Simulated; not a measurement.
# Bi4NiS7, r2SCAN: a self-consistent calculation at fixed positions

Program: an electronic-structure code (development build), plane waves with its own PAW datasets. The cell is a known structure type with other elements put in, at an estimated volume. It was generated, and needn't be a real material.

## Input

Lengths are in Å, energies in eV and positions fractional. Keys for the starting density, mixing and convergence are left out.

```yaml
crystal:
  lattice:
    - [0.0, 4.002571, 0.0]
    - [6.436539, -2.001285, 0.0]
    - [2.961441, 0.0, -11.550795]
  atoms:
    - { symbol: Bi, position: [0.12117, 0.24234, 0.07517] }
    - { symbol: Bi, position: [0.87883, 0.75766, 0.92483] }
    - { symbol: Bi, position: [0.32044, 0.64088, 0.33851] }
    - { symbol: Bi, position: [0.67956, 0.35912, 0.66149] }
    - { symbol: Ni, position: [0.0, 0.0, 0.5] }
    - { symbol: S, position: [0.9703, 0.9406, 0.3067] }
    - { symbol: S, position: [0.0297, 0.0594, 0.6933] }
    - { symbol: S, position: [0.2552, 0.5104, 0.8564] }
    - { symbol: S, position: [0.7448, 0.4896, 0.1436] }
    - { symbol: S, position: [0.3536, 0.7072, 0.5475] }
    - { symbol: S, position: [0.6464, 0.2928, 0.4525] }
    - { symbol: S, position: [0.5, 0.0, 0.0] }
kpoints:
  mp_grid: { grid: [5, 3, 2], shift: [0.0, 0.5, 0.5] }
magnetization:
  spin_polarized: false
scf:
  occupations: { method: fermi_dirac, width: 0.0756 }
  lower_state_search: "off"
hamiltonian:
  pseudopotentials: { kind: paw }
  xc: r2scan
basis:
  ecutwfc: 500
```

## Result

- Free energy: -61834.0787 eV per cell, -5152.8399 eV per atom (its zero depends on the PAW datasets)
- Energy extrapolated to zero smearing: -61834.0226 eV per cell
- Valence electrons: 120
- k-points at the start of the run: 15
- Spin: not polarised

Electrons near each atom are the smooth valence density's integral over a sphere (radii in Å: Bi 1.40, Ni 1.38, S 1.32). The spheres may overlap, only waves up to 11 Å⁻¹ are summed, and the values aren't ionic charges.

| Atom | Electrons |
|---|---|
| Bi 1 | 12.61 |
| Bi 2 | 12.61 |
| Bi 3 | 12.60 |
| Bi 4 | 12.60 |
| Ni 5 | 17.13 |
| S 6 | 5.27 |
| S 7 | 5.27 |
| S 8 | 5.25 |
| S 9 | 5.25 |
| S 10 | 5.21 |
| S 11 | 5.21 |
| S 12 | 5.30 |

Long-wave Fourier components of the smooth valence density, as its integral over the cell times exp(-iG·r), in electrons:

| h k l | d, Å | Re | Im |
|---|---|---|---|
| 0 0 1 | 11.551 | -9.40 | 0.00 |
| 0 1 0 | 6.235 | 3.75 | 0.00 |
| 0 1 1 | 6.164 | -4.03 | 0.00 |
| 0 0 2 | 5.775 | 23.3 | 0.00 |
| 0 1 -1 | 4.993 | -13.8 | 0.00 |
| 0 1 2 | 4.885 | -10.4 | 0.00 |
| 0 0 3 | 3.850 | 6.17 | 0.00 |
| 1 0 0 | 3.811 | 19.4 | 0.00 |
| 1 -1 0 | 3.811 | 19.4 | 0.00 |
| 0 1 -2 | 3.793 | 46.5 | 0.00 |
| 0 1 3 | 3.714 | -33.6 | 0.00 |
| 1 0 1 | 3.704 | -12.4 | 0.00 |
| 1 -1 -1 | 3.704 | -12.4 | 0.00 |
| 1 0 -1 | 3.540 | 11.1 | 0.00 |

This state isn't known to be the ground state.
